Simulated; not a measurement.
# ReO6Sr2Zn, LDA: a self-consistent calculation at fixed positions

Program: an electronic-structure code (development build), plane waves with its own PAW datasets. The cell is a slab in vacuum. It was generated, and needn't be a real material.

## Input

Lengths are in Å, energies in eV and positions fractional. Keys for the starting density, mixing and convergence are left out.

```yaml
crystal:
  lattice:
    - [5.771195, 0.0, 0.0]
    - [2.643854, 4.861929, 0.0]
    - [0.0, 0.0, 21.41569844]
  atoms:
    - { symbol: Re, position: [0.285111, 0.245352, 0.55200142] }
    - { symbol: O, position: [0.579127, 0.08536, 0.4997458] }
    - { symbol: O, position: [0.941416, 0.418583, 0.60115719] }
    - { symbol: O, position: [0.125205, 0.054401, 0.5069635] }
    - { symbol: O, position: [0.771984, 0.290783, 0.3969051] }
    - { symbol: O, position: [0.418682, 0.459223, 0.59148783] }
    - { symbol: O, position: [0.07086, 0.53711, 0.49018839] }
    - { symbol: Sr, position: [0.609611, 0.577317, 0.49896404] }
    - { symbol: Sr, position: [0.943676, 0.918076, 0.6030949] }
    - { symbol: Zn, position: [0.949744, 0.921867, 0.44194055] }
kpoints:
  mp_grid: { grid: [4, 4, 1], shift: [0.5, 0.5, 0.0] }
magnetization:
  spin_polarized: false
scf:
  occupations: { method: fermi_dirac, width: 0.0817 }
  lower_state_search: "off"
hamiltonian:
  pseudopotentials: { kind: paw }
  xc: lda
efield:
  axis: 3
  dipole_correction: true
  amplitude: -0.11
basis:
  ecutwfc: 420
```

## Result

- Free energy: -24072.4418 eV per cell, -2407.2442 eV per atom (its zero depends on the PAW datasets)
- Energy extrapolated to zero smearing: -24072.3686 eV per cell
- Valence electrons: 83
- k-points at the start of the run: 8
- Spin: not polarised

Electrons near each atom are the smooth valence density's integral over a sphere (radii in Å: Re 1.40, O 0.95, Sr 1.40, Zn 1.40). The spheres may overlap, only waves up to 11 Å⁻¹ are summed, and the values aren't ionic charges.

| Atom | Electrons |
|---|---|
| Re 1 | 14.24 |
| O 2 | 5.63 |
| O 3 | 5.55 |
| O 4 | 5.64 |
| O 5 | 5.34 |
| O 6 | 5.62 |
| O 7 | 5.56 |
| Sr 8 | 8.04 |
| Sr 9 | 7.97 |
| Zn 10 | 11.19 |

Long-wave Fourier components of the smooth valence density, as its integral over the cell times exp(-iG·r), in electrons:

| h k l | d, Å | Re | Im |
|---|---|---|---|
| 0 0 1 | 21.416 | -75.2 | 9.31 |
| 0 0 2 | 10.708 | 54.8 | -14.7 |
| 0 0 3 | 7.139 | -29.8 | 14.3 |
| 0 0 4 | 5.354 | 8.55 | -9.01 |
| 1 0 0 | 5.070 | 13.5 | 0.03 |
| 1 0 1 | 4.934 | -4.25 | 0.70 |
| 1 0 -1 | 4.934 | -18.1 | 1.55 |
| 0 1 0 | 4.862 | 1.89 | -12.9 |
| 1 1 0 | 4.854 | 3.77 | 8.68 |
| 0 1 1 | 4.741 | 0.26 | 7.46 |
| 0 1 -1 | 4.741 | -4.74 | 15.2 |
| 1 1 1 | 4.734 | -3.62 | -13.7 |
| 1 1 -1 | 4.734 | -0.51 | -1.66 |
| 1 0 2 | 4.582 | -6.84 | -1.78 |

This state isn't known to be the ground state.
